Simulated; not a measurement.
# Tb3Ge4Cu3Ni, PBE: a self-consistent calculation at fixed positions

Program: an electronic-structure code (development build), plane waves with its own PAW datasets. The cell is a crystal's, with a point defect. It was generated, and needn't be a real material.

## Input

Lengths are in Å, energies in eV and positions fractional. Keys for the starting density, mixing and convergence are left out.

```yaml
crystal:
  lattice:
    - [0.084538, 0.018328, 4.265731]
    - [0.049159, -6.835882, -0.02897]
    - [6.89341, 3.357165, -1.978084]
  atoms:
    - { symbol: Tb, position: [0.129218, 0.12459, 0.268838] }
    - { symbol: Tb, position: [0.873847, 0.866528, 0.744681] }
    - { symbol: Tb, position: [0.001588, 0.495869, 0.993331] }
    - { symbol: Ge, position: [0.226857, 0.712483, 0.432881] }
    - { symbol: Ge, position: [0.746257, 0.282387, 0.567158] }
    - { symbol: Cu, position: [0.312394, 0.14492, 0.644849] }
    - { symbol: Ni, position: [0.66651, 0.873999, 0.352655] }
    - { symbol: Cu, position: [0.325276, 0.506593, 0.678551] }
    - { symbol: Cu, position: [0.674026, 0.474759, 0.334712] }
    - { symbol: Ge, position: [0.525283, 0.8084, 0.001362] }
    - { symbol: Ge, position: [0.499697, 0.199683, 0.004537] }
kpoints:
  mp_grid: { grid: [5, 3, 3], shift: [0.5, 0.0, 0.5] }
magnetization:
  spin_polarized: false
scf:
  occupations: { method: fermi_dirac }
  lower_state_search: "off"
hamiltonian:
  pseudopotentials: { kind: paw }
  xc: pbe
basis:
  ecutwfc: 420
```

## Result

- Free energy: -72717.2715 eV per cell, -6610.6610 eV per atom (its zero depends on the PAW datasets)
- Energy extrapolated to zero smearing: -72716.0055 eV per cell
- Valence electrons: 188
- k-points at the start of the run: 23
- Spin: not polarised

Electrons near each atom are the smooth valence density's integral over a sphere (radii in Å: Tb 1.40, Ge 1.40, Cu 1.40, Ni 1.38). The spheres may overlap, only waves up to 11 Å⁻¹ are summed, and the values aren't ionic charges.

| Atom | Electrons |
|---|---|
| Tb 1 | 16.92 |
| Tb 2 | 16.91 |
| Tb 3 | 16.84 |
| Ge 4 | 13.01 |
| Ge 5 | 13.18 |
| Cu 6 | 18.70 |
| Ni 7 | 17.61 |
| Cu 8 | 18.64 |
| Cu 9 | 18.61 |
| Ge 10 | 13.11 |
| Ge 11 | 13.10 |

Long-wave Fourier components of the smooth valence density, as its integral over the cell times exp(-iG·r), in electrons:

| h k l | d, Å | Re | Im |
|---|---|---|---|
| 0 0 1 | 6.955 | -21.5 | 1.64 |
| 0 1 0 | 6.171 | -3.33 | -4.23 |
| 0 1 -1 | 6.099 | -5.45 | 5.90 |
| 1 0 0 | 4.122 | -16.0 | -0.25 |
| 1 0 -1 | 4.031 | -14.2 | 1.10 |
| 0 1 1 | 3.864 | 3.69 | 0.07 |
| 0 1 -2 | 3.811 | 17.5 | 0.26 |
| 1 -1 0 | 3.632 | 9.82 | -1.72 |
| 1 1 -1 | 3.603 | 9.91 | 2.99 |
| 0 0 2 | 3.478 | -2.67 | 2.88 |
| 0 2 -1 | 3.418 | 2.70 | 4.07 |
| 1 1 0 | 3.255 | -14.1 | 3.17 |
| 1 -1 1 | 3.255 | -15.3 | 7.50 |
| 1 0 1 | 3.203 | 22.6 | 3.64 |

This state isn't known to be the ground state.
